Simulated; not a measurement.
# Rb3F6Tl, PBE0: a self-consistent calculation at fixed positions

Program: an electronic-structure code (development build), plane waves with its own PAW datasets. The cell is strained, with displaced atoms. It was generated, and needn't be a real material.

## Input

Lengths are in Å, energies in eV and positions fractional. Keys for the starting density, mixing and convergence are left out.

```yaml
crystal:
  lattice:
    - [-0.149221, 6.397313, 0.046718]
    - [6.580313, -0.149221, -0.030141]
    - [3.23731, 3.090314, -4.633375]
  atoms:
    - { symbol: Rb, position: [0.503126, 0.497197, 0.003849] }
    - { symbol: F, position: [0.208909, 0.211917, 0.576393] }
    - { symbol: F, position: [0.791533, 0.795017, 0.415266] }
    - { symbol: Rb, position: [0.738208, 0.24521, 0.498016] }
    - { symbol: Rb, position: [0.254067, 0.746738, 0.503576] }
    - { symbol: F, position: [0.010214, 0.287727, 0.992852] }
    - { symbol: F, position: [0.294909, 0.991601, 0.996611] }
    - { symbol: F, position: [0.996037, 0.712694, 0.007361] }
    - { symbol: F, position: [0.703123, 0.991113, 0.007537] }
    - { symbol: Tl, position: [0.000592, 0.002654, 0.99128] }
kpoints:
  mp_grid: { grid: [2, 2, 3], shift: [0, 0, 0] }
magnetization:
  spin_polarized: false
scf:
  occupations: { method: fermi_dirac }
hamiltonian:
  pseudopotentials: { kind: paw }
  xc: pbe0
basis:
  ecutwfc: 420
```

## Result

The hybrid ran on the mesh above. Its free energy and density were then corrected to a 4×4×4 mesh, by adding the change that a PBE run showed between the two meshes.

- Free energy: -26105.3258 eV per cell, -2610.5326 eV per atom (its zero depends on the PAW datasets)
- Valence electrons: 82
- k-points at the start of the run: 8
- Spin: not polarised

Electrons near each atom are the smooth valence density's integral over a sphere (radii in Å: Rb 1.40, F 0.96, Tl 1.40). The spheres may overlap, only waves up to 11 Å⁻¹ are summed, and the values aren't ionic charges.

| Atom | Electrons |
|---|---|
| Rb 1 | 7.45 |
| F 2 | 6.83 |
| F 3 | 6.81 |
| Rb 4 | 7.48 |
| Rb 5 | 7.48 |
| F 6 | 6.86 |
| F 7 | 6.85 |
| F 8 | 6.87 |
| F 9 | 6.87 |
| Tl 10 | 12.96 |

Long-wave Fourier components of the smooth valence density, as its integral over the cell times exp(-iG·r), in electrons:

| h k l | d, Å | Re | Im |
|---|---|---|---|
| 0 1 1 | 5.388 | 17.2 | 0.98 |
| 0 1 0 | 5.343 | 17.2 | 0.39 |
| 1 0 0 | 5.300 | 15.7 | -0.22 |
| 1 0 1 | 5.230 | 17.5 | 0.62 |
| 1 -1 0 | 4.692 | 10.1 | 0.39 |
| 0 0 1 | 4.641 | 17.9 | -0.05 |
| 1 1 1 | 4.481 | 9.81 | -0.45 |
| 1 -1 -1 | 3.328 | 5.98 | -0.13 |
| 0 2 1 | 3.287 | 34.4 | 1.58 |
| 1 -1 1 | 3.272 | 5.47 | -0.09 |
| 1 1 0 | 3.230 | 4.46 | 0.39 |
| 1 1 2 | 3.217 | 5.99 | 0.44 |
| 2 0 1 | 3.196 | 34.1 | 0.28 |
| 1 -2 -1 | 2.849 | -8.39 | 0.48 |

This state isn't known to be the ground state.
